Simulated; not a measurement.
# La2Cu2Si2, a composed functional: a self-consistent calculation at fixed positions

Program: an electronic-structure code (development build), plane waves with its own PAW datasets. The cell matches entry 1542213 of the Crystallography Open Database, at 1.050 times its volume per atom.

## Input

Lengths are in Å, energies in eV and positions fractional. Keys for the starting density, mixing and convergence are left out.

```yaml
crystal:
  lattice:
    - [4.334756, 0.0, 0.0]
    - [-2.167378, 3.75401, 0.0]
    - [0.0, 0.0, 8.287362]
  atoms:
    - { symbol: La, position: [0.0, 0.0, 0.0] }
    - { symbol: La, position: [0.0, 0.0, 0.5] }
    - { symbol: Cu, position: [0.3333, 0.6667, 0.25] }
    - { symbol: Cu, position: [0.6666, 0.3333, 0.75] }
    - { symbol: Si, position: [0.3333, 0.6667, 0.75] }
    - { symbol: Si, position: [0.6666, 0.3333, 0.25] }
kpoints:
  mp_grid: { grid: [3, 3, 1], shift: [0, 0, 0] }
magnetization:
  spin_polarized: false
scf:
  occupations: { method: gaussian, width: 0.0232 }
hamiltonian:
  pseudopotentials: { kind: paw }
  xc: { exchange: pbesol, correlation: pbesol, exx: { coeff: 0.133 } }
basis:
  ecutwfc: 420
```

## Result

The hybrid ran on the mesh above. Its free energy and density were then corrected to a 5×5×2 mesh, by adding the change that a PBEsol run showed between the two meshes.

- Free energy: -26791.8759 eV per cell, -4465.3126 eV per atom (its zero depends on the PAW datasets)
- Valence electrons: 68
- k-points at the start of the run: 4
- Spin: not polarised

Electrons near each atom are the smooth valence density's integral over a sphere (radii in Å: La 1.40, Cu 1.40, Si 1.40). The spheres may overlap, only waves up to 11 Å⁻¹ are summed, and the values aren't ionic charges.

| Atom | Electrons |
|---|---|
| La 1 | 8.15 |
| La 2 | 8.15 |
| Cu 3 | 18.60 |
| Cu 4 | 18.60 |
| Si 5 | 3.33 |
| Si 6 | 3.33 |

Long-wave Fourier components of the smooth valence density, as its integral over the cell times exp(-iG·r), in electrons:

| h k l | d, Å | Re | Im |
|---|---|---|---|
| 0 0 2 | 4.144 | -24.8 | 0.00 |
| 0 1 0 | 3.754 | -6.80 | 0.00 |
| 1 0 0 | 3.754 | -6.79 | -0.01 |
| 1 -1 0 | 3.754 | -6.79 | -0.01 |
| 0 1 1 | 3.420 | 24.0 | 0.00 |
| 0 1 -1 | 3.420 | -24.0 | 0.00 |
| 1 0 1 | 3.420 | -24.0 | -0.01 |
| 1 0 -1 | 3.420 | 24.0 | 0.01 |
| 1 -1 1 | 3.420 | 24.0 | 0.01 |
| 1 -1 -1 | 3.420 | -24.0 | -0.01 |
| 0 1 2 | 2.782 | 21.7 | 0.00 |
| 0 1 -2 | 2.782 | 21.7 | 0.00 |
| 1 0 2 | 2.782 | 21.8 | 0.00 |
| 1 0 -2 | 2.782 | 21.8 | 0.00 |

This state isn't known to be the ground state.
